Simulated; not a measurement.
# Sn8Ru2Li2, r2SCAN: a self-consistent calculation at fixed positions

Program: an electronic-structure code (development build), plane waves with its own PAW datasets. The cell is strained, with displaced atoms. It was generated, and needn't be a real material.

## Input

Lengths are in Å, energies in eV and positions fractional. Keys for the starting density, mixing and convergence are left out.

```yaml
crystal:
  lattice:
    - [0.020116, 6.523006, -0.123365]
    - [6.699479, 0.020116, -0.257173]
    - [3.576559, 3.375541, -5.812684]
  atoms:
    - { symbol: Sn, position: [0.696817, 0.481117, 0.314603] }
    - { symbol: Sn, position: [0.563625, 0.054982, 0.253283] }
    - { symbol: Sn, position: [0.045922, 0.176842, 0.277691] }
    - { symbol: Sn, position: [0.178137, 0.713514, 0.28023] }
    - { symbol: Sn, position: [0.778195, 0.247841, 0.769818] }
    - { symbol: Sn, position: [0.970098, 0.789943, 0.743252] }
    - { symbol: Sn, position: [0.513749, 0.94741, 0.702191] }
    - { symbol: Sn, position: [0.318333, 0.439109, 0.75249] }
    - { symbol: Ru, position: [0.285663, 0.259055, 0.480002] }
    - { symbol: Ru, position: [0.757397, 0.765922, 0.475261] }
    - { symbol: Li, position: [0.978896, 0.008102, 0.979602] }
    - { symbol: Li, position: [0.513013, 0.487289, 0.023707] }
kpoints:
  mp_grid: { grid: [3, 3, 3], shift: [0.5, 0.5, 0.5] }
magnetization:
  spin_polarized: false
scf:
  occupations: { method: fermi_dirac }
  lower_state_search: "off"
hamiltonian:
  pseudopotentials: { kind: paw }
  xc: r2scan
basis:
  ecutwfc: 500
```

## Result

- Free energy: -60501.2929 eV per cell, -5041.7744 eV per atom (its zero depends on the PAW datasets)
- Energy extrapolated to zero smearing: -60501.2142 eV per cell
- Valence electrons: 150
- k-points at the start of the run: 14
- Spin: not polarised

Electrons near each atom are the smooth valence density's integral over a sphere (radii in Å: Sn 1.40, Ru 1.40, Li 1.40). The spheres may overlap, only waves up to 11 Å⁻¹ are summed, and the values aren't ionic charges.

| Atom | Electrons |
|---|---|
| Sn 1 | 12.41 |
| Sn 2 | 12.41 |
| Sn 3 | 12.37 |
| Sn 4 | 12.25 |
| Sn 5 | 12.29 |
| Sn 6 | 12.24 |
| Sn 7 | 12.37 |
| Sn 8 | 12.27 |
| Ru 9 | 15.25 |
| Ru 10 | 15.43 |
| Li 11 | 2.99 |
| Li 12 | 2.97 |

Long-wave Fourier components of the smooth valence density, as the integral over the cell of the density times exp(-iG·r), in electrons:

| h k l | d, Å | Re | Im |
|---|---|---|---|
| 0 1 1 | 5.946 | -3.17 | -2.56 |
| 1 0 1 | 5.729 | 2.01 | -3.99 |
| 0 0 1 | 5.607 | -33.8 | -3.24 |
| 0 1 0 | 5.558 | 5.74 | -5.71 |
| 1 0 0 | 5.548 | -3.69 | 6.62 |
| 1 1 1 | 4.676 | 8.24 | -1.96 |
| 1 -1 0 | 4.658 | 10.4 | -1.72 |
| 1 1 2 | 3.742 | -19.2 | -0.82 |
| 1 -1 -1 | 3.631 | -10.1 | 3.24 |
| 1 -1 1 | 3.537 | -23.2 | 4.06 |
| 1 1 0 | 3.458 | -10.3 | 14.1 |
| 0 1 2 | 3.375 | -0.23 | -5.68 |
| 0 2 1 | 3.342 | -8.47 | -5.93 |
| 1 0 2 | 3.296 | -6.87 | 5.42 |

This state isn't known to be the ground state.
